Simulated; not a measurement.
# Er2Cs2Se6Na2, PBE: a self-consistent calculation at fixed positions

Program: an electronic-structure code (development build), plane waves with its own PAW datasets. The cell is a slab in vacuum. It was generated, and needn't be a real material.

## Input

Lengths are in Å, energies in eV and positions fractional. Keys for the starting density, mixing and convergence are left out.

```yaml
crystal:
  lattice:
    - [10.875471, 0.0, 0.0]
    - [0.120919, 4.131173, 0.0]
    - [0.0, 0.0, 22.94389383]
  atoms:
    - { symbol: Er, position: [0.992945, 0.201157, 0.45549475] }
    - { symbol: Er, position: [0.500391, 0.170001, 0.45473884] }
    - { symbol: Cs, position: [0.748038, 0.182155, 0.62953106] }
    - { symbol: Cs, position: [0.245103, 0.687345, 0.61924715] }
    - { symbol: Se, position: [0.937989, 0.687554, 0.53210184] }
    - { symbol: Se, position: [0.440198, 0.683462, 0.37046894] }
    - { symbol: Se, position: [0.05109, 0.705416, 0.37346916] }
    - { symbol: Se, position: [0.558807, 0.697506, 0.53327743] }
    - { symbol: Se, position: [0.745887, 0.195746, 0.41656206] }
    - { symbol: Se, position: [0.254153, 0.167881, 0.4928891] }
    - { symbol: Na, position: [0.748493, 0.67818, 0.47874608] }
    - { symbol: Na, position: [0.244339, 0.691145, 0.42642083] }
kpoints:
  mp_grid: { grid: [2, 4, 1], shift: [0.0, 0.5, 0.0] }
magnetization:
  spin_polarized: false
scf:
  occupations: { method: fermi_dirac, width: 0.13 }
  lower_state_search: "off"
hamiltonian:
  pseudopotentials: { kind: paw }
  xc: pbe
efield:
  axis: 3
  dipole_correction: true
basis:
  ecutwfc: 420
```

## Result

- Free energy: -71310.8003 eV per cell, -5942.5667 eV per atom (its zero depends on the PAW datasets)
- Energy extrapolated to zero smearing: -71309.8925 eV per cell
- Valence electrons: 176
- k-points at the start of the run: 4
- Spin: not polarised

Electrons near each atom are the smooth valence density's integral over a sphere (radii in Å: Er 1.40, Cs 1.40, Se 1.40, Na 1.40). The spheres may overlap, only waves up to 11 Å⁻¹ are summed, and the values aren't ionic charges.

| Atom | Electrons |
|---|---|
| Er 1 | 19.97 |
| Er 2 | 19.97 |
| Cs 3 | 6.68 |
| Cs 4 | 6.66 |
| Se 5 | 15.10 |
| Se 6 | 14.86 |
| Se 7 | 14.90 |
| Se 8 | 15.08 |
| Se 9 | 15.00 |
| Se 10 | 15.07 |
| Na 11 | 8.88 |
| Na 12 | 8.76 |

Long-wave Fourier components of the smooth valence density, as its integral over the cell times exp(-iG·r), in electrons:

| h k l | d, Å | Re | Im |
|---|---|---|---|
| 0 0 1 | 22.944 | -154 | -30.2 |
| 0 0 2 | 11.472 | 100 | 49.0 |
| 1 0 0 | 10.871 | -0.28 | 1.95 |
| 1 0 1 | 9.824 | -5.53 | -3.14 |
| 1 0 -1 | 9.824 | 5.80 | -3.42 |
| 1 0 2 | 7.891 | 7.17 | 6.12 |
| 1 0 -2 | 7.891 | -6.93 | 5.95 |
| 0 0 3 | 7.648 | -43.2 | -50.5 |
| 1 0 3 | 6.255 | -3.66 | -7.97 |
| 1 0 -3 | 6.255 | 3.40 | -6.77 |
| 0 0 4 | 5.736 | 6.54 | 37.4 |
| 2 0 0 | 5.435 | 23.3 | 1.94 |
| 2 0 1 | 5.289 | -19.9 | -19.5 |
| 2 0 -1 | 5.289 | -22.2 | 16.1 |

This state isn't known to be the ground state.
